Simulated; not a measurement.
# RuSc, PBE: a self-consistent calculation at fixed positions

Program: an electronic-structure code (development build), plane waves with its own PAW datasets. The cell is a known structure type with other elements put in, then strained and with its atoms displaced. It was generated, and needn't be a real material.

## Input

Lengths are in Å, energies in eV and positions fractional. Keys for the starting density, mixing and convergence are left out.

```yaml
crystal:
  lattice:
    - [3.26022, 2.2e-05, 0.000261]
    - [2.2e-05, 3.260138, 0.000155]
    - [0.000261, 0.000155, 3.260038]
  atoms:
    - { symbol: Ru, position: [0.016288, 0.011093, 0.949041] }
    - { symbol: Sc, position: [0.484491, 0.551273, 0.454219] }
kpoints:
  mp_grid: { grid: [6, 6, 6], shift: [0.0, 0.0, 0.0] }
magnetization:
  spin_polarized: false
scf:
  occupations: { method: fermi_dirac }
  lower_state_search: "off"
hamiltonian:
  pseudopotentials: { kind: paw }
  xc: pbe
basis:
  ecutwfc: 420
```

## Result

- Free energy: -8015.5377 eV per cell, -4007.7689 eV per atom (its zero depends on the PAW datasets)
- Energy extrapolated to zero smearing: -8015.5156 eV per cell
- Valence electrons: 27
- k-points at the start of the run: 112
- Spin: not polarised

Electrons near each atom are the smooth valence density's integral over a sphere (radii in Å: Ru 1.40, Sc 1.40). The spheres may overlap, only waves up to 11 Å⁻¹ are summed, and the values aren't ionic charges.

| Atom | Electrons |
|---|---|
| Ru 1 | 15.11 |
| Sc 2 | 9.77 |

Long-wave Fourier components of the smooth valence density, as its integral over the cell times exp(-iG·r), in electrons:

| h k l | d, Å | Re | Im |
|---|---|---|---|
| 1 0 0 | 3.260 | 3.60 | -1.74 |
| 0 1 0 | 3.260 | 3.95 | 1.45 |
| 0 0 1 | 3.260 | 3.38 | 1.36 |
| 1 0 1 | 2.305 | 11.5 | 3.37 |
| 0 1 1 | 2.305 | 11.8 | 1.61 |
| 1 1 0 | 2.305 | 11.8 | -2.31 |
| 1 -1 0 | 2.305 | 11.6 | 1.74 |
| 0 1 -1 | 2.305 | 10.6 | -5.50 |
| 1 0 -1 | 2.305 | 11.3 | -3.85 |
| 1 1 1 | 1.882 | 1.38 | 0.53 |
| 1 -1 1 | 1.882 | 2.11 | -0.95 |
| 1 -1 -1 | 1.882 | 1.15 | -2.26 |
| 1 1 -1 | 1.882 | 1.30 | -0.61 |
| 2 0 0 | 1.630 | 6.53 | -0.22 |

This state isn't known to be the ground state.
